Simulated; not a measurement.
# Pt8Er4, PBE: a self-consistent calculation at fixed positions

Program: an electronic-structure code (development build), plane waves with its own PAW datasets. The cell is a slab in vacuum. It was generated, and needn't be a real material.

## Input

Lengths are in Å, energies in eV and positions fractional. Keys for the starting density, mixing and convergence are left out.

```yaml
crystal:
  lattice:
    - [4.950664, 0.0, 0.0]
    - [1.341097, 3.347207, 0.0]
    - [0.0, 0.0, 24.302494]
  atoms:
    - { symbol: Pt, position: [0.482718, 0.300148, 0.077091] }
    - { symbol: Pt, position: [0.720072, 0.080083, 0.18934] }
    - { symbol: Pt, position: [0.006886, 0.886457, 0.347651] }
    - { symbol: Pt, position: [0.261244, 0.911978, 0.485674] }
    - { symbol: Pt, position: [0.811753, 0.60274, 0.105804] }
    - { symbol: Pt, position: [0.112713, 0.464488, 0.250057] }
    - { symbol: Pt, position: [0.378632, 0.269294, 0.388195] }
    - { symbol: Pt, position: [0.683845, 0.103142, 0.53157] }
    - { symbol: Er, position: [0.951835, 0.041512, 0.012077] }
    - { symbol: Er, position: [0.322748, 0.834998, 0.172317] }
    - { symbol: Er, position: [0.590202, 0.820329, 0.294978] }
    - { symbol: Er, position: [0.853476, 0.552199, 0.437385] }
kpoints:
  mp_grid: { grid: [4, 5, 1], shift: [0.5, 0.0, 0.0] }
magnetization:
  spin_polarized: false
scf:
  occupations: { method: fermi_dirac }
  lower_state_search: "off"
hamiltonian:
  pseudopotentials: { kind: paw }
  xc: pbe
basis:
  ecutwfc: 420
```

## Result

- Free energy: -148529.7998 eV per cell, -12377.4833 eV per atom (its zero depends on the PAW datasets)
- Energy extrapolated to zero smearing: -148528.5846 eV per cell
- Valence electrons: 232
- k-points at the start of the run: 10
- Spin: not polarised

Electrons near each atom are the smooth valence density's integral over a sphere (radii in Å: Pt 1.40, Er 1.40). The spheres may overlap, only waves up to 11 Å⁻¹ are summed, and the values aren't ionic charges.

| Atom | Electrons |
|---|---|
| Pt 1 | 17.16 |
| Pt 2 | 17.21 |
| Pt 3 | 17.14 |
| Pt 4 | 16.83 |
| Pt 5 | 17.24 |
| Pt 6 | 17.06 |
| Pt 7 | 17.05 |
| Pt 8 | 16.69 |
| Er 9 | 20.03 |
| Er 10 | 20.42 |
| Er 11 | 20.31 |
| Er 12 | 20.19 |

Long-wave Fourier components of the smooth valence density, as its integral over the cell times exp(-iG·r), in electrons:

| h k l | d, Å | Re | Im |
|---|---|---|---|
| 0 0 1 | 24.302 | -17.0 | -128 |
| 0 0 2 | 12.151 | 20.3 | -7.85 |
| 0 0 3 | 8.101 | -18.3 | -30.0 |
| 0 0 4 | 6.076 | 15.1 | -2.99 |
| 0 0 5 | 4.861 | -2.48 | -3.83 |
| 1 0 0 | 4.596 | 1.31 | 17.8 |
| 1 0 1 | 4.516 | 5.66 | 10.3 |
| 1 0 -1 | 4.516 | 2.98 | 0.64 |
| 1 0 2 | 4.298 | 23.9 | 30.6 |
| 1 0 -2 | 4.298 | 1.80 | -2.75 |
| 0 0 6 | 4.050 | 17.1 | -10.1 |
| 1 0 3 | 3.997 | 24.4 | -1.80 |
| 1 0 -3 | 3.997 | 16.6 | 5.65 |
| 1 0 4 | 3.665 | 32.8 | 11.4 |

This state isn't known to be the ground state.
